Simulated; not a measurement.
# Cs2Tb2F12, PBE: a self-consistent calculation at fixed positions

Program: an electronic-structure code (development build), plane waves with its own PAW datasets. The cell is a slab in vacuum. It was generated, and needn't be a real material.

## Input

Lengths are in Å, energies in eV and positions fractional. Keys for the starting density, mixing and convergence are left out.

```yaml
crystal:
  lattice:
    - [5.862487, 0.0, 0.0]
    - [0.064492, 7.201652, 0.0]
    - [0.0, 0.0, 17.773105]
  atoms:
    - { symbol: Cs, position: [0.53107, 0.215782, 0.049855] }
    - { symbol: Cs, position: [0.462228, 0.507393, 0.235173] }
    - { symbol: Tb, position: [0.00046, 0.027837, 0.236837] }
    - { symbol: Tb, position: [0.008563, 0.702796, 0.041251] }
    - { symbol: F, position: [0.869847, 0.080064, 0.358671] }
    - { symbol: F, position: [0.841787, 0.961501, 0.132088] }
    - { symbol: F, position: [0.156662, 0.271229, 0.311258] }
    - { symbol: F, position: [0.171148, 0.748467, 0.184467] }
    - { symbol: F, position: [0.753387, 0.546728, 0.114568] }
    - { symbol: F, position: [0.763184, 0.473549, 0.373021] }
    - { symbol: F, position: [0.224195, 0.93615, 0.017238] }
    - { symbol: F, position: [0.248287, 0.517425, 0.080361] }
    - { symbol: F, position: [0.255429, 0.157543, 0.159262] }
    - { symbol: F, position: [0.255299, 0.876246, 0.324593] }
    - { symbol: F, position: [0.70575, 0.794255, 0.262886] }
    - { symbol: F, position: [0.773156, 0.223606, 0.219021] }
kpoints:
  mp_grid: { grid: [3, 3, 1], shift: [0.0, 0.0, 0.0] }
magnetization:
  spin_polarized: false
scf:
  occupations: { method: fermi_dirac }
  lower_state_search: "off"
hamiltonian:
  pseudopotentials: { kind: paw }
  xc: pbe
basis:
  ecutwfc: 420
```

## Result

- Free energy: -40921.2061 eV per cell, -2557.5754 eV per atom (its zero depends on the PAW datasets)
- Energy extrapolated to zero smearing: -40920.1492 eV per cell
- Valence electrons: 140
- k-points at the start of the run: 5
- Spin: not polarised

Electrons near each atom are the smooth valence density's integral over a sphere (radii in Å: Cs 1.40, Tb 1.40, F 0.96). The spheres may overlap, only waves up to 11 Å⁻¹ are summed, and the values aren't ionic charges.

| Atom | Electrons |
|---|---|
| Cs 1 | 6.71 |
| Cs 2 | 6.67 |
| Tb 3 | 16.90 |
| Tb 4 | 16.83 |
| F 5 | 6.43 |
| F 6 | 6.67 |
| F 7 | 6.47 |
| F 8 | 6.59 |
| F 9 | 6.63 |
| F 10 | 6.35 |
| F 11 | 6.67 |
| F 12 | 6.69 |
| F 13 | 6.64 |
| F 14 | 6.46 |
| F 15 | 6.51 |
| F 16 | 6.68 |

Long-wave Fourier components of the smooth valence density, as its integral over the cell times exp(-iG·r), in electrons:

| h k l | d, Å | Re | Im |
|---|---|---|---|
| 0 0 1 | 17.773 | 43.4 | -97.8 |
| 0 0 2 | 8.887 | -23.9 | -27.7 |
| 0 1 0 | 7.202 | 15.5 | 7.99 |
| 0 1 1 | 6.675 | -2.70 | -0.30 |
| 0 1 -1 | 6.675 | -0.16 | 31.0 |
| 0 0 3 | 5.924 | 15.3 | -4.17 |
| 1 0 0 | 5.862 | 34.5 | -2.66 |
| 0 1 2 | 5.595 | -8.68 | 16.9 |
| 0 1 -2 | 5.595 | -27.7 | 10.2 |
| 1 0 1 | 5.567 | 13.1 | -34.7 |
| 1 0 -1 | 5.567 | 8.09 | 12.2 |
| 1 0 2 | 4.893 | -10.2 | -12.1 |
| 1 0 -2 | 4.893 | 1.06 | -1.63 |
| 0 1 3 | 4.575 | 7.83 | 27.7 |

This state isn't known to be the ground state.
